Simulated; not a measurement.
# Sr4Li2, PBEsol: a self-consistent calculation at fixed positions

Program: an electronic-structure code (development build), plane waves with its own PAW datasets. The cell is a known structure type with other elements put in, then strained and with its atoms displaced. It was generated, and needn't be a real material.

## Input

Lengths are in Å, energies in eV and positions fractional. Keys for the starting density, mixing and convergence are left out.

```yaml
crystal:
  lattice:
    - [0.003415, 4.669962, -0.000872]
    - [4.660212, 0.003415, -0.00819]
    - [2.346164, 2.338217, -8.23859]
  atoms:
    - { symbol: Sr, position: [0.427764, 0.971074, 0.042878] }
    - { symbol: Sr, position: [0.011835, 0.489685, 0.010685] }
    - { symbol: Sr, position: [0.31042, 0.41449, 0.319254] }
    - { symbol: Sr, position: [0.663751, 0.642169, 0.672419] }
    - { symbol: Li, position: [0.181536, 0.093022, 0.743746] }
    - { symbol: Li, position: [0.810703, 0.829776, 0.319192] }
kpoints:
  mp_grid: { grid: [4, 4, 3], shift: [0.0, 0.0, 0.0] }
magnetization:
  spin_polarized: false
scf:
  occupations: { method: fermi_dirac }
  lower_state_search: "off"
hamiltonian:
  pseudopotentials: { kind: paw }
  xc: pbesol
basis:
  ecutwfc: 420
```

## Result

- Free energy: -14371.7125 eV per cell, -2395.2854 eV per atom (its zero depends on the PAW datasets)
- Energy extrapolated to zero smearing: -14371.6175 eV per cell
- Valence electrons: 46
- k-points at the start of the run: 26
- Spin: not polarised

Electrons near each atom are the smooth valence density's integral over a sphere (radii in Å: Sr 1.40, Li 1.40). The spheres may overlap, only waves up to 11 Å⁻¹ are summed, and the values aren't ionic charges.

| Atom | Electrons |
|---|---|
| Sr 1 | 8.25 |
| Sr 2 | 8.22 |
| Sr 3 | 8.12 |
| Sr 4 | 8.04 |
| Li 5 | 2.64 |
| Li 6 | 2.70 |

Long-wave Fourier components of the smooth valence density, as its integral over the cell times exp(-iG·r), in electrons:

| h k l | d, Å | Re | Im |
|---|---|---|---|
| 0 0 1 | 8.234 | 8.24 | -2.91 |
| 1 0 1 | 4.493 | -4.35 | -3.65 |
| 1 0 0 | 4.492 | -3.45 | -3.87 |
| 0 1 1 | 4.488 | -0.79 | 0.06 |
| 0 1 0 | 4.480 | -6.95 | 3.31 |
| 0 0 2 | 4.117 | 0.46 | -2.90 |
| 0 1 2 | 3.559 | 6.60 | -2.29 |
| 1 0 2 | 3.558 | 7.64 | 1.83 |
| 1 0 -1 | 3.556 | 8.39 | -3.85 |
| 0 1 -1 | 3.546 | 6.12 | -1.85 |
| 1 1 1 | 3.301 | 3.87 | -1.86 |
| 1 -1 0 | 3.296 | 2.68 | 0.91 |
| 1 1 2 | 3.067 | -15.1 | 0.51 |
| 1 -1 -1 | 3.062 | -17.3 | -3.61 |

This state isn't known to be the ground state.
